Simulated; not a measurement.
# C6N8, a composed functional: a self-consistent calculation at fixed positions

Program: an electronic-structure code (development build), plane waves with its own PAW datasets. The cell matches entry 1534042 of the Crystallography Open Database, at 0.988 times its volume per atom.

## Input

Lengths are in Å, energies in eV and positions fractional. Keys for the starting density, mixing and convergence are left out.

```yaml
crystal:
  lattice:
    - [0.0, 3.37713727, 3.37713727]
    - [3.37713727, 0.0, 3.37713727]
    - [3.37713727, 3.37713727, 0.0]
  atoms:
    - { symbol: C, position: [0.625, 0.625, 0.625] }
    - { symbol: C, position: [0.125, 0.625, 0.625] }
    - { symbol: C, position: [0.625, 0.625, 0.125] }
    - { symbol: C, position: [0.625, 0.125, 0.625] }
    - { symbol: "N", position: [0.3808, 0.3808, 0.3808] }
    - { symbol: "N", position: [0.3924, 0.8692, 0.8692] }
    - { symbol: "N", position: [0.3808, 0.3808, 0.8576] }
    - { symbol: "N", position: [0.8692, 0.3924, 0.8692] }
    - { symbol: "N", position: [0.8576, 0.3808, 0.3808] }
    - { symbol: "N", position: [0.8692, 0.8692, 0.8692] }
    - { symbol: "N", position: [0.3808, 0.8576, 0.3808] }
    - { symbol: "N", position: [0.8692, 0.8692, 0.3924] }
    - { symbol: C, position: [0.0, 0.0, 0.0] }
    - { symbol: C, position: [0.25, 0.25, 0.25] }
kpoints:
  mp_grid: { grid: [5, 5, 5], shift: [0.0, 0.0, 0.0] }
magnetization:
  spin_polarized: false
scf:
  occupations: { method: fermi_dirac, width: 0.0246 }
  lower_state_search: "off"
hamiltonian:
  pseudopotentials: { kind: paw }
  xc: { exchange: { rpbe: 0.23, slater: 0.77 }, correlation: lda }
basis:
  ecutwfc: 420
```

## Result

- Free energy: -4479.1447 eV per cell, -319.9389 eV per atom (its zero depends on the PAW datasets)
- Energy extrapolated to zero smearing: -4479.1447 eV per cell
- Valence electrons: 64
- k-points at the start of the run: 10
- Spin: not polarised

Electrons near each atom are the smooth valence density's integral over a sphere (radii in Å: C 1.06, N 1.02). The spheres may overlap, only waves up to 11 Å⁻¹ are summed, and the values aren't ionic charges.

| Atom | Electrons |
|---|---|
| C 1 | 4.43 |
| C 2 | 4.43 |
| C 3 | 4.43 |
| C 4 | 4.43 |
| N 5 | 5.35 |
| N 6 | 5.35 |
| N 7 | 5.35 |
| N 8 | 5.35 |
| N 9 | 5.35 |
| N 10 | 5.35 |
| N 11 | 5.35 |
| N 12 | 5.35 |
| C 13 | 4.52 |
| C 14 | 4.52 |

Long-wave Fourier components of the smooth valence density, as its integral over the cell times exp(-iG·r), in electrons:

| h k l | d, Å | Re | Im |
|---|---|---|---|
| 0 0 1 | 3.900 | -2.42 | 2.42 |
| 0 1 0 | 3.900 | -2.42 | 2.42 |
| 1 0 0 | 3.900 | -2.42 | 2.42 |
| 1 1 1 | 3.900 | -2.42 | -2.42 |
| 0 1 -1 | 2.388 | 3.12 | 0.00 |
| 1 0 -1 | 2.388 | 3.12 | 0.00 |
| 1 1 2 | 2.388 | 3.12 | 0.00 |
| 1 2 1 | 2.388 | 3.12 | 0.00 |
| 1 -1 0 | 2.388 | 3.12 | 0.00 |
| 2 1 1 | 2.388 | 3.12 | 0.00 |
| 0 1 2 | 2.037 | 2.69 | 2.69 |
| 0 2 1 | 2.037 | 2.69 | 2.69 |
| 1 0 2 | 2.037 | 2.69 | 2.69 |
| 1 1 -1 | 2.037 | 2.69 | -2.69 |

This state isn't known to be the ground state.
